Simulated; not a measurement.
# Au2Cs2, r2SCAN: a self-consistent calculation at fixed positions

Program: an electronic-structure code (development build), plane waves with its own PAW datasets. The cell is strained, with displaced atoms. It was generated, and needn't be a real material.

## Input

Lengths are in Å, energies in eV and positions fractional. Keys for the starting density, mixing and convergence are left out.

```yaml
crystal:
  lattice:
    - [4.3418, -0.049016, -4.319927]
    - [-0.0254, 4.372209, 0.023616]
    - [4.405179, -0.001784, 4.383306]
  atoms:
    - { symbol: Au, position: [0.997714, 0.007679, 0.993705] }
    - { symbol: Au, position: [0.512159, 0.008379, 0.503287] }
    - { symbol: Cs, position: [0.004068, 0.486154, 0.50364] }
    - { symbol: Cs, position: [0.510033, 0.495197, 0.009111] }
kpoints:
  mp_grid: { grid: [3, 4, 3], shift: [0.5, 0.0, 0.5] }
magnetization:
  spin_polarized: false
scf:
  occupations: { method: gaussian, width: 0.0576 }
  lower_state_search: "off"
hamiltonian:
  pseudopotentials: { kind: paw }
  xc: r2scan
basis:
  ecutwfc: 500
```

## Result

- Free energy: -37700.2634 eV per cell, -9425.0659 eV per atom (its zero depends on the PAW datasets)
- Energy extrapolated to zero smearing: -37700.2634 eV per cell
- Valence electrons: 56
- k-points at the start of the run: 19
- Spin: not polarised

Electrons near each atom are the smooth valence density's integral over a sphere (radii in Å: Au 1.40, Cs 1.40). The spheres may overlap, only waves up to 11 Å⁻¹ are summed, and the values aren't ionic charges.

| Atom | Electrons |
|---|---|
| Au 1 | 17.79 |
| Au 2 | 17.79 |
| Cs 3 | 6.68 |
| Cs 4 | 6.68 |

Long-wave Fourier components of the smooth valence density, as its integral over the cell times exp(-iG·r), in electrons:

| h k l | d, Å | Re | Im |
|---|---|---|---|
| 0 0 1 | 6.214 | -0.02 | 0.80 |
| 1 0 0 | 6.124 | 0.06 | 1.79 |
| 1 0 1 | 4.373 | 20.0 | 0.21 |
| 0 1 0 | 4.372 | 20.1 | -2.13 |
| 1 0 -1 | 4.351 | 20.0 | -1.18 |
| 1 -1 0 | 3.585 | -0.01 | 1.25 |
| 0 1 -1 | 3.576 | -0.05 | -0.66 |
| 0 1 1 | 3.575 | 0.03 | 1.24 |
| 1 1 0 | 3.532 | 0.11 | 0.90 |
| 1 -1 1 | 3.110 | 30.6 | -0.20 |
| 0 0 2 | 3.107 | 30.7 | -0.05 |
| 1 -1 -1 | 3.101 | 30.7 | -0.15 |
| 1 1 1 | 3.074 | 30.2 | -1.89 |
| 1 1 -1 | 3.067 | 30.2 | -1.86 |

This state isn't known to be the ground state.
